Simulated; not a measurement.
# H4Pd4, LDA: a self-consistent calculation at fixed positions

Program: an electronic-structure code (development build), plane waves with its own PAW datasets. The cell is a crystal's, with a point defect. It was generated, and needn't be a real material. It carries a charge of -1 e.

## Input

Lengths are in Å, energies in eV and positions fractional. Keys for the starting density, mixing and convergence are left out.

```yaml
crystal:
  lattice:
    - [-2.070305, 0.024238, 2.05554]
    - [2.040827, -4.156805, 1.977586]
    - [2.016385, 4.180839, 2.050096]
  atoms:
    - { symbol: H, position: [0.990016, 0.025353, 0.000789] }
    - { symbol: Pd, position: [0.980701, 0.507803, 0.485951] }
    - { symbol: H, position: [0.506553, 0.007251, 0.512532] }
    - { symbol: H, position: [0.525485, 0.498578, 0.006904] }
    - { symbol: Pd, position: [0.975373, 0.259144, 0.747935] }
    - { symbol: H, position: [0.018731, 0.753266, 0.240349] }
    - { symbol: Pd, position: [0.471235, 0.237622, 0.228632] }
    - { symbol: Pd, position: [0.49296, 0.737383, 0.731908] }
kpoints:
  mp_grid: { grid: [6, 4, 4], shift: [0.0, 0.0, 0.5] }
magnetization:
  spin_polarized: false
scf:
  occupations: { method: fermi_dirac }
  lower_state_search: "off"
hamiltonian:
  pseudopotentials: { kind: paw }
  xc: lda
total_charge: -1
basis:
  ecutwfc: 420
```

## Result

- Free energy: -27409.7328 eV per cell, -3426.2166 eV per atom (its zero depends on the PAW datasets)
- Energy extrapolated to zero smearing: -27409.6907 eV per cell
- Valence electrons: 77
- k-points at the start of the run: 48
- Spin: not polarised

Electrons near each atom are the smooth valence density's integral over a sphere (radii in Å: H 0.66, Pd 1.40). The spheres may overlap, only waves up to 11 Å⁻¹ are summed, and the values aren't ionic charges.

| Atom | Electrons |
|---|---|
| H 1 | 0.65 |
| Pd 2 | 20.37 |
| H 3 | 0.58 |
| H 4 | 0.58 |
| Pd 5 | 17.98 |
| H 6 | 0.53 |
| Pd 7 | 18.52 |
| Pd 8 | 19.01 |

Long-wave Fourier components of the smooth valence density, as the integral over the cell of the density times exp(-iG·r), in electrons:

| h k l | d, Å | Re | Im |
|---|---|---|---|
| 0 0 1 | 4.733 | -13.9 | 12.8 |
| 0 1 0 | 4.696 | -15.0 | -13.5 |
| 0 1 -1 | 4.168 | 26.7 | -2.35 |
| 1 0 0 | 2.917 | 0.00 | 0.68 |
| 0 1 1 | 2.858 | 0.45 | -4.56 |
| 0 1 -2 | 2.507 | -7.94 | 11.4 |
| 1 -1 0 | 2.495 | -9.97 | 7.50 |
| 0 2 -1 | 2.491 | -8.19 | 10.9 |
| 1 0 1 | 2.487 | -12.2 | 6.78 |
| 1 0 -1 | 2.480 | -6.62 | -9.35 |
| 1 1 0 | 2.461 | -9.42 | -10.2 |
| 1 -1 1 | 2.409 | -17.8 | -2.73 |
| 1 1 -1 | 2.372 | -17.6 | -2.17 |
| 0 0 2 | 2.367 | -17.2 | -3.39 |

This state isn't known to be the ground state.
